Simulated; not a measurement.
# Ga4Na, PBE: a self-consistent calculation at fixed positions

Program: an electronic-structure code (development build), plane waves with its own PAW datasets. The cell matches entry 2106081 of the Crystallography Open Database, at 0.985 times its volume per atom.

## Input

Lengths are in Å, energies in eV and positions fractional. Keys for the starting density, mixing and convergence are left out.

```yaml
crystal:
  lattice:
    - [0.0, 4.201365, 0.0]
    - [4.201365, 0.0, 0.0]
    - [2.100683, 2.100683, -5.566337]
  atoms:
    - { symbol: Ga, position: [0.381, 0.381, 0.238] }
    - { symbol: Ga, position: [0.619, 0.619, 0.762] }
    - { symbol: Na, position: [0.0, 0.0, 0.0] }
    - { symbol: Ga, position: [0.75, 0.25, 0.5] }
    - { symbol: Ga, position: [0.25, 0.75, 0.5] }
kpoints:
  mp_grid: { grid: [5, 5, 3], shift: [0.0, 0.0, 0.5] }
magnetization:
  spin_polarized: false
scf:
  occupations: { method: methfessel_paxton, width: 0.1423 }
  lower_state_search: "off"
hamiltonian:
  pseudopotentials: { kind: paw }
  xc: pbe
basis:
  ecutwfc: 420
```

## Result

- Free energy: -16619.0379 eV per cell, -3323.8076 eV per atom (its zero depends on the PAW datasets)
- Energy extrapolated to zero smearing: -16619.0381 eV per cell
- Valence electrons: 61
- k-points at the start of the run: 24
- Spin: not polarised

Electrons near each atom are the smooth valence density's integral over a sphere (radii in Å: Ga 1.40, Na 1.40). The spheres may overlap, only waves up to 11 Å⁻¹ are summed, and the values aren't ionic charges.

| Atom | Electrons |
|---|---|
| Ga 1 | 12.18 |
| Ga 2 | 12.18 |
| Na 3 | 8.25 |
| Ga 4 | 12.11 |
| Ga 5 | 12.11 |

Long-wave Fourier components of the smooth valence density, as its integral over the cell times exp(-iG·r), in electrons:

| h k l | d, Å | Re | Im |
|---|---|---|---|
| 0 0 1 | 5.566 | -13.2 | 0.00 |
| 0 1 1 | 3.931 | -7.88 | 0.00 |
| 1 0 1 | 3.931 | -7.88 | 0.00 |
| 0 1 0 | 3.931 | -7.87 | 0.00 |
| 1 0 0 | 3.931 | -7.87 | 0.00 |
| 1 1 1 | 2.971 | 6.55 | 0.00 |
| 1 -1 0 | 2.971 | 6.56 | 0.00 |
| 0 0 2 | 2.783 | 6.59 | 0.00 |
| 0 1 2 | 2.781 | 17.3 | 0.00 |
| 1 0 2 | 2.781 | 17.3 | 0.00 |
| 0 1 -1 | 2.781 | 17.3 | 0.00 |
| 1 0 -1 | 2.781 | 17.3 | 0.00 |
| 1 1 0 | 2.621 | 24.2 | 0.00 |
| 1 1 2 | 2.621 | 24.3 | 0.00 |

This state isn't known to be the ground state.
